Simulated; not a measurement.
# O2PtSn2Rb2, a composed functional: a self-consistent calculation at fixed positions

Program: an electronic-structure code (development build), plane waves with its own PAW datasets. The cell is a crystal's, with a point defect. It was generated, and needn't be a real material.

## Input

Lengths are in Å, energies in eV and positions fractional. Keys for the starting density, mixing and convergence are left out.

```yaml
crystal:
  lattice:
    - [3.191391, 5.472622, 0.003853]
    - [-3.179611, 5.465821, -0.012118]
    - [0.009283, -3.650091, 5.256248]
  atoms:
    - { symbol: O, position: [0.004625, 0.991345, 0.501029] }
    - { symbol: O, position: [0.500329, 0.001867, 0.503614] }
    - { symbol: Pt, position: [0.008301, 0.519812, 0.51419] }
    - { symbol: Sn, position: [0.245929, 0.244142, 0.706471] }
    - { symbol: Sn, position: [0.769873, 0.766918, 0.286925] }
    - { symbol: Rb, position: [0.999699, 0.004758, 0.000332] }
    - { symbol: Rb, position: [0.493848, 0.503841, 0.507217] }
kpoints:
  mp_grid: { grid: [4, 4, 4], shift: [0.0, 0.0, 0.0] }
magnetization:
  spin_polarized: false
scf:
  occupations: { method: fermi_dirac, width: 0.0393 }
  lower_state_search: "off"
hamiltonian:
  pseudopotentials: { kind: paw }
  xc: { exchange: r2scan, correlation: pbe }
basis:
  ecutwfc: 500
```

## Result

- Free energy: -32300.9470 eV per cell, -4614.4210 eV per atom (its zero depends on the PAW datasets)
- Energy extrapolated to zero smearing: -32300.9464 eV per cell
- Valence electrons: 76
- k-points at the start of the run: 36
- Spin: not polarised

Electrons near each atom are the smooth valence density's integral over a sphere (radii in Å: O 0.95, Pt 1.40, Sn 1.40, Rb 1.40). The spheres may overlap, only waves up to 11 Å⁻¹ are summed, and the values aren't ionic charges.

| Atom | Electrons |
|---|---|
| O 1 | 5.64 |
| O 2 | 5.65 |
| Pt 3 | 17.86 |
| Sn 4 | 12.73 |
| Sn 5 | 12.73 |
| Rb 6 | 7.49 |
| Rb 7 | 7.50 |

Long-wave Fourier components of the smooth valence density, as its integral over the cell times exp(-iG·r), in electrons:

| h k l | d, Å | Re | Im |
|---|---|---|---|
| 0 0 1 | 5.253 | -32.1 | 1.68 |
| 1 0 0 | 5.207 | 16.9 | -1.27 |
| 0 1 0 | 5.185 | -2.33 | 2.03 |
| 1 1 -1 | 5.169 | 17.5 | -2.27 |
| 0 1 -1 | 4.521 | -4.91 | 0.25 |
| 1 0 -1 | 4.508 | -23.1 | 1.72 |
| 1 1 0 | 4.490 | -22.9 | 4.37 |
| 1 0 1 | 3.211 | 13.6 | 1.20 |
| 1 1 -2 | 3.199 | 13.1 | -1.62 |
| 0 1 1 | 3.195 | 27.1 | -3.16 |
| 1 -1 0 | 3.186 | 14.3 | -1.03 |
| 2 1 -1 | 3.167 | 27.8 | -3.94 |
| 1 2 -1 | 3.162 | 14.3 | -0.48 |
| 0 1 -2 | 2.741 | 4.44 | -0.91 |

This state isn't known to be the ground state.
